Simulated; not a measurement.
# F10SiBaP2N2, PBE: a self-consistent calculation at fixed positions

Program: an electronic-structure code (development build), plane waves with its own PAW datasets. The cell is a stack of two films. It was generated, and needn't be a real material.

## Input

Lengths are in Å, energies in eV and positions fractional. Keys for the starting density, mixing and convergence are left out.

```yaml
crystal:
  lattice:
    - [5.03484, -0.147933, 0.11181]
    - [-0.49654, 4.970333, -0.065064]
    - [0.229853, -0.115532, 9.343728]
  atoms:
    - { symbol: F, position: [0.360607, 0.889546, 0.125442] }
    - { symbol: F, position: [0.95805, 0.842425, 0.274534] }
    - { symbol: F, position: [0.30331, 0.531482, 0.283535] }
    - { symbol: F, position: [0.823829, 0.351112, 0.198831] }
    - { symbol: F, position: [0.867401, 0.765332, 0.062302] }
    - { symbol: F, position: [0.21976, 0.438019, 0.051241] }
    - { symbol: Si, position: [0.085285, 0.613199, 0.168651] }
    - { symbol: Ba, position: [0.524395, 0.025593, 0.393174] }
    - { symbol: F, position: [0.272497, 0.624177, 0.57055] }
    - { symbol: F, position: [0.789874, 0.921799, 0.727535] }
    - { symbol: F, position: [0.262394, 0.689757, 0.932416] }
    - { symbol: F, position: [0.76084, 0.272524, 0.850964] }
    - { symbol: P, position: [0.327321, 0.34555, 0.579313] }
    - { symbol: P, position: [0.831468, 0.196497, 0.701286] }
    - { symbol: "N", position: [0.118246, 0.224404, 0.683606] }
    - { symbol: "N", position: [0.656934, 0.340318, 0.60711] }
kpoints:
  mp_grid: { grid: [4, 4, 2], shift: [0.0, 0.0, 0.5] }
magnetization:
  spin_polarized: false
scf:
  occupations: { method: fermi_dirac }
  lower_state_search: "off"
hamiltonian:
  pseudopotentials: { kind: paw }
  xc: pbe
basis:
  ecutwfc: 420
```

## Result

- Free energy: -16946.5822 eV per cell, -1059.1614 eV per atom (its zero depends on the PAW datasets)
- Energy extrapolated to zero smearing: -16946.4089 eV per cell
- Valence electrons: 104
- k-points at the start of the run: 16
- Spin: not polarised

Electrons near each atom are the smooth valence density's integral over a sphere (radii in Å: F 0.96, Si 1.40, Ba 1.40, P 1.39, N 1.02). The spheres may overlap, only waves up to 11 Å⁻¹ are summed, and the values aren't ionic charges.

| Atom | Electrons |
|---|---|
| F 1 | 6.71 |
| F 2 | 6.81 |
| F 3 | 6.81 |
| F 4 | 6.75 |
| F 5 | 6.71 |
| F 6 | 6.77 |
| Si 7 | 7.83 |
| Ba 8 | 7.46 |
| F 9 | 6.93 |
| F 10 | 7.00 |
| F 11 | 6.48 |
| F 12 | 6.91 |
| P 13 | 8.57 |
| P 14 | 11.75 |
| N 15 | 5.73 |
| N 16 | 5.39 |

Long-wave Fourier components of the smooth valence density, as its integral over the cell times exp(-iG·r), in electrons:

| h k l | d, Å | Re | Im |
|---|---|---|---|
| 0 0 1 | 9.335 | 4.78 | -6.33 |
| 1 0 0 | 4.991 | 5.43 | -4.70 |
| 0 1 0 | 4.953 | -6.83 | 3.28 |
| 0 0 2 | 4.667 | -9.51 | -17.4 |
| 1 0 1 | 4.484 | 0.41 | -0.72 |
| 0 1 -1 | 4.415 | -17.9 | 6.80 |
| 0 1 1 | 4.336 | 10.5 | 13.0 |
| 1 0 -1 | 4.323 | 18.5 | -0.26 |
| 1 -1 0 | 3.764 | -15.1 | 13.7 |
| 1 -1 1 | 3.553 | -13.6 | 2.15 |
| 1 0 2 | 3.486 | -14.2 | -21.0 |
| 0 1 -2 | 3.434 | -7.85 | 1.87 |
| 1 -1 -1 | 3.432 | 2.61 | -4.30 |
| 0 1 2 | 3.360 | -8.13 | 12.2 |

This state isn't known to be the ground state.
